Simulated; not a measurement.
# SbScHf, r2SCAN: a self-consistent calculation at fixed positions

Program: an electronic-structure code (development build), plane waves with its own PAW datasets. The cell is a known structure type with other elements put in, at an estimated volume. It was generated, and needn't be a real material.

## Input

Lengths are in Å, energies in eV and positions fractional. Keys for the starting density, mixing and convergence are left out.

```yaml
crystal:
  lattice:
    - [2.072063, 3.588917, 0.0]
    - [-2.072063, 3.588917, 0.0]
    - [0.0, 0.0, 6.719614]
  atoms:
    - { symbol: Sb, position: [0.3333, 0.3334, 0.226] }
    - { symbol: Sc, position: [0.3333, 0.3334, 0.631] }
    - { symbol: Hf, position: [0.0, 0.0, 0.0] }
kpoints:
  mp_grid: { grid: [5, 5, 3], shift: [0.0, 0.0, 0.5] }
magnetization:
  spin_polarized: false
scf:
  occupations: { method: fermi_dirac, width: 0.0162 }
  lower_state_search: "off"
hamiltonian:
  pseudopotentials: { kind: paw }
  xc: r2scan
basis:
  ecutwfc: 500
```

## Result

- Free energy: -24371.7116 eV per cell, -8123.9039 eV per atom (its zero depends on the PAW datasets)
- Energy extrapolated to zero smearing: -24371.7086 eV per cell
- Valence electrons: 52
- k-points at the start of the run: 24
- Spin: not polarised

Electrons near each atom are the smooth valence density's integral over a sphere (radii in Å: Sb 1.40, Sc 1.40, Hf 1.40). The spheres may overlap, only waves up to 11 Å⁻¹ are summed, and the values aren't ionic charges.

| Atom | Electrons |
|---|---|
| Sb 1 | 13.39 |
| Sc 2 | 9.25 |
| Hf 3 | 23.74 |

Long-wave Fourier components of the smooth valence density, as its integral over the cell times exp(-iG·r), in electrons:

| h k l | d, Å | Re | Im |
|---|---|---|---|
| 0 0 1 | 6.720 | 19.1 | -6.14 |
| 0 1 0 | 3.589 | 10.6 | -15.0 |
| 1 0 0 | 3.589 | 10.6 | -15.0 |
| 1 1 0 | 3.589 | 10.6 | 15.0 |
| 0 0 2 | 3.360 | 8.39 | -9.63 |
| 0 1 1 | 3.166 | 15.4 | 4.92 |
| 0 1 -1 | 3.166 | 23.2 | 0.38 |
| 1 0 1 | 3.166 | 15.4 | 4.92 |
| 1 0 -1 | 3.166 | 23.2 | 0.38 |
| 1 1 1 | 3.166 | 23.2 | -0.38 |
| 1 1 -1 | 3.166 | 15.4 | -4.92 |
| 0 1 2 | 2.453 | 12.2 | 9.89 |
| 0 1 -2 | 2.453 | 25.0 | 2.71 |
| 1 0 2 | 2.453 | 12.2 | 9.89 |

This state isn't known to be the ground state.
